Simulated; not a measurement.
# Lu4N2, Hartree-Fock: a self-consistent calculation at fixed positions

Program: an electronic-structure code (development build), plane waves with its own PAW datasets. The cell is a known structure type with other elements put in, then strained and with its atoms displaced. It was generated, and needn't be a real material.

## Input

Lengths are in Å, energies in eV and positions fractional. Keys for the starting density, mixing and convergence are left out.

```yaml
crystal:
  lattice:
    - [0.017368, 4.75642, 0.119729]
    - [4.720733, 0.017368, 0.056704]
    - [2.315047, 2.272867, -4.628037]
  atoms:
    - { symbol: Lu, position: [0.263914, 0.269, 0.46759] }
    - { symbol: Lu, position: [0.980259, 0.52461, 0.979398] }
    - { symbol: Lu, position: [0.482941, 0.015708, 0.018758] }
    - { symbol: Lu, position: [0.730497, 0.72738, 0.527642] }
    - { symbol: "N", position: [0.98999, 0.976666, 0.026121] }
    - { symbol: "N", position: [0.764028, 0.246597, 0.511815] }
kpoints:
  mp_grid: { grid: [3, 3, 2], shift: [0, 0, 0] }
magnetization:
  spin_polarized: false
scf:
  occupations: { method: fermi_dirac }
hamiltonian:
  pseudopotentials: { kind: paw }
  xc: hf
basis:
  ecutwfc: 420
```

## Result

The hybrid ran on the mesh above. Its free energy and density were then corrected to a 4×4×4 mesh, by adding the change that a PBE run showed between the two meshes.

- Free energy: -59190.7339 eV per cell, -9865.1223 eV per atom (its zero depends on the PAW datasets)
- Valence electrons: 110
- k-points at the start of the run: 10
- Spin: not polarised

Electrons near each atom are the smooth valence density's integral over a sphere (radii in Å: Lu 1.40, N 1.02). The spheres may overlap, only waves up to 11 Å⁻¹ are summed, and the values aren't ionic charges.

| Atom | Electrons |
|---|---|
| Lu 1 | 22.86 |
| Lu 2 | 22.95 |
| Lu 3 | 22.92 |
| Lu 4 | 23.03 |
| N 5 | 5.01 |
| N 6 | 5.01 |

Long-wave Fourier components of the smooth valence density, as its integral over the cell times exp(-iG·r), in electrons:

| h k l | d, Å | Re | Im |
|---|---|---|---|
| 0 0 1 | 4.711 | 0.44 | -0.68 |
| 1 0 0 | 4.329 | 0.31 | 4.85 |
| 0 1 0 | 4.260 | -0.92 | -2.49 |
| 0 1 1 | 4.181 | 1.68 | 0.03 |
| 1 0 1 | 4.161 | -0.39 | 0.42 |
| 1 1 1 | 3.360 | 0.16 | 2.59 |
| 1 -1 0 | 3.338 | 1.15 | -8.35 |
| 1 1 0 | 2.804 | -58.0 | -0.05 |
| 1 -1 -1 | 2.747 | -56.7 | -7.27 |
| 1 -1 1 | 2.700 | -55.6 | -9.84 |
| 1 0 -1 | 2.682 | 12.6 | -6.03 |
| 1 1 2 | 2.671 | -56.1 | -2.99 |
| 0 1 -1 | 2.643 | 13.1 | 8.99 |
| 0 1 2 | 2.587 | 9.42 | -9.83 |

This state isn't known to be the ground state.
